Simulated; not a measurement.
# In3Ir3Er3, a composed functional: a self-consistent calculation at fixed positions

Program: an electronic-structure code (development build), plane waves with its own PAW datasets. The cell is a known structure type with other elements put in, at an estimated volume. It was generated, and needn't be a real material.

## Input

Lengths are in Å, energies in eV and positions fractional. Keys for the starting density, mixing and convergence are left out.

```yaml
crystal:
  lattice:
    - [7.473698, 0.0, 0.0]
    - [-3.736849, 6.472413, 0.0]
    - [0.0, 0.0, 3.746588]
  atoms:
    - { symbol: In, position: [0.245, 0.0, 0.0] }
    - { symbol: In, position: [0.755, 0.755, 0.0] }
    - { symbol: In, position: [0.0, 0.245, 0.0] }
    - { symbol: Ir, position: [0.0, 0.0, 0.5] }
    - { symbol: Er, position: [0.585, 0.0, 0.5] }
    - { symbol: Er, position: [0.415, 0.415, 0.5] }
    - { symbol: Er, position: [0.0, 0.585, 0.5] }
    - { symbol: Ir, position: [0.3333, 0.6667, 0.0] }
    - { symbol: Ir, position: [0.6667, 0.3333, 0.0] }
kpoints:
  mp_grid: { grid: [3, 3, 5], shift: [0.0, 0.0, 0.0] }
magnetization:
  spin_polarized: false
scf:
  occupations: { method: fermi_dirac }
  lower_state_search: standard
hamiltonian:
  pseudopotentials: { kind: paw }
  xc: { exchange: r2scan, correlation: pbe }
basis:
  ecutwfc: 500
```

## Result

- Free energy: -88964.0542 eV per cell, -9884.8949 eV per atom (its zero depends on the PAW datasets)
- Energy extrapolated to zero smearing: -88963.4992 eV per cell
- Valence electrons: 156
- k-points at the start of the run: 23 (the crystal's symmetry wasn't imposed)
- Spin: not polarised

Electrons near each atom are the smooth valence density's integral over a sphere (radii in Å: In 1.40, Ir 1.40, Er 1.40). The spheres may overlap, only waves up to 11 Å⁻¹ are summed, and the values aren't ionic charges.

| Atom | Electrons |
|---|---|
| In 1 | 11.72 |
| In 2 | 11.72 |
| In 3 | 11.72 |
| Ir 4 | 16.33 |
| Er 5 | 20.05 |
| Er 6 | 20.05 |
| Er 7 | 20.05 |
| Ir 8 | 16.06 |
| Ir 9 | 16.06 |

Long-wave Fourier components of the smooth valence density, as its integral over the cell times exp(-iG·r), in electrons:

| h k l | d, Å | Re | Im |
|---|---|---|---|
| 0 1 0 | 6.472 | -2.19 | 0.00 |
| 1 0 0 | 6.472 | -2.19 | 0.00 |
| 1 -1 0 | 6.472 | -2.21 | 0.00 |
| 0 0 1 | 3.747 | -10.4 | 0.00 |
| 1 1 0 | 3.737 | 7.41 | 13.8 |
| 1 -2 0 | 3.737 | 7.41 | 13.8 |
| 2 -1 0 | 3.737 | 7.41 | -13.8 |
| 0 1 1 | 3.243 | -2.10 | 0.00 |
| 0 1 -1 | 3.243 | -2.10 | 0.00 |
| 1 0 1 | 3.243 | -2.10 | 0.00 |
| 1 0 -1 | 3.243 | -2.10 | 0.00 |
| 1 -1 1 | 3.243 | -2.11 | 0.00 |
| 1 -1 -1 | 3.243 | -2.11 | 0.00 |
| 0 2 0 | 3.236 | 21.8 | 0.00 |

This state isn't known to be the ground state.
